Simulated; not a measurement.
# Bi2O9PbNb2, r2SCAN: a self-consistent calculation at fixed positions

Program: an electronic-structure code (development build), plane waves with its own PAW datasets. The cell is strained, with displaced atoms. It was generated, and needn't be a real material.

## Input

Lengths are in Å, energies in eV and positions fractional. Keys for the starting density, mixing and convergence are left out.

```yaml
crystal:
  lattice:
    - [-2.702717, 2.715881, 0.016911]
    - [2.758158, 0.133786, 12.52664]
    - [2.769317, 2.782349, 0.026437]
  atoms:
    - { symbol: Bi, position: [0.195071, 0.405687, 0.788917] }
    - { symbol: Bi, position: [0.814977, 0.593175, 0.206946] }
    - { symbol: O, position: [0.254453, 0.502693, 0.244564] }
    - { symbol: O, position: [0.499152, 0.001479, 0.48822] }
    - { symbol: Pb, position: [0.998673, 0.999013, 6.5e-05] }
    - { symbol: O, position: [0.092865, 0.177994, 0.410579] }
    - { symbol: O, position: [0.423448, 0.823597, 0.087826] }
    - { symbol: Nb, position: [0.410923, 0.82196, 0.594017] }
    - { symbol: Nb, position: [0.598059, 0.176055, 0.409487] }
    - { symbol: O, position: [0.324574, 0.647646, 0.66817] }
    - { symbol: O, position: [0.682272, 0.350363, 0.329363] }
    - { symbol: O, position: [0.916022, 0.82267, 0.588933] }
    - { symbol: O, position: [0.592882, 0.174634, 0.912707] }
    - { symbol: O, position: [0.74083, 0.499273, 0.749524] }
kpoints:
  mp_grid: { grid: [5, 2, 5], shift: [0.0, 0.5, 0.5] }
magnetization:
  spin_polarized: false
scf:
  occupations: { method: fermi_dirac, width: 0.0124 }
  lower_state_search: "off"
hamiltonian:
  pseudopotentials: { kind: paw }
  xc: r2scan
basis:
  ecutwfc: 500
```

## Result

- Free energy: -50991.1363 eV per cell, -3642.2240 eV per atom (its zero depends on the PAW datasets)
- Energy extrapolated to zero smearing: -50991.1363 eV per cell
- Valence electrons: 124
- k-points at the start of the run: 25
- Spin: not polarised

Electrons near each atom are the smooth valence density's integral over a sphere (radii in Å: Bi 1.40, O 0.95, Pb 1.40, Nb 1.40). The spheres may overlap, only waves up to 11 Å⁻¹ are summed, and the values aren't ionic charges.

| Atom | Electrons |
|---|---|
| Bi 1 | 12.62 |
| Bi 2 | 12.65 |
| O 3 | 5.75 |
| O 4 | 5.67 |
| Pb 5 | 11.74 |
| O 6 | 5.84 |
| O 7 | 5.79 |
| Nb 8 | 11.90 |
| Nb 9 | 11.92 |
| O 10 | 5.55 |
| O 11 | 5.56 |
| O 12 | 5.84 |
| O 13 | 5.79 |
| O 14 | 5.74 |

Long-wave Fourier components of the smooth valence density, as its integral over the cell times exp(-iG·r), in electrons:

| h k l | d, Å | Re | Im |
|---|---|---|---|
| 0 1 0 | 12.521 | -2.04 | 0.05 |
| 0 2 0 | 6.260 | 8.03 | -0.29 |
| 0 3 0 | 4.173 | -19.1 | 0.03 |
| 0 1 1 | 3.886 | -8.12 | -0.11 |
| 0 0 1 | 3.870 | -9.53 | -0.24 |
| 1 0 0 | 3.792 | -7.46 | 0.52 |
| 1 -1 0 | 3.782 | -10.4 | 0.68 |
| 0 2 1 | 3.571 | 0.05 | -0.28 |
| 0 1 -1 | 3.534 | 1.64 | 0.61 |
| 1 1 0 | 3.494 | 0.55 | 0.36 |
| 1 -2 0 | 3.470 | 1.08 | -0.08 |
| 0 4 0 | 3.130 | -6.37 | -0.69 |
| 0 3 1 | 3.110 | 25.3 | 0.05 |
| 0 2 -1 | 3.069 | 25.7 | 0.53 |

This state isn't known to be the ground state.
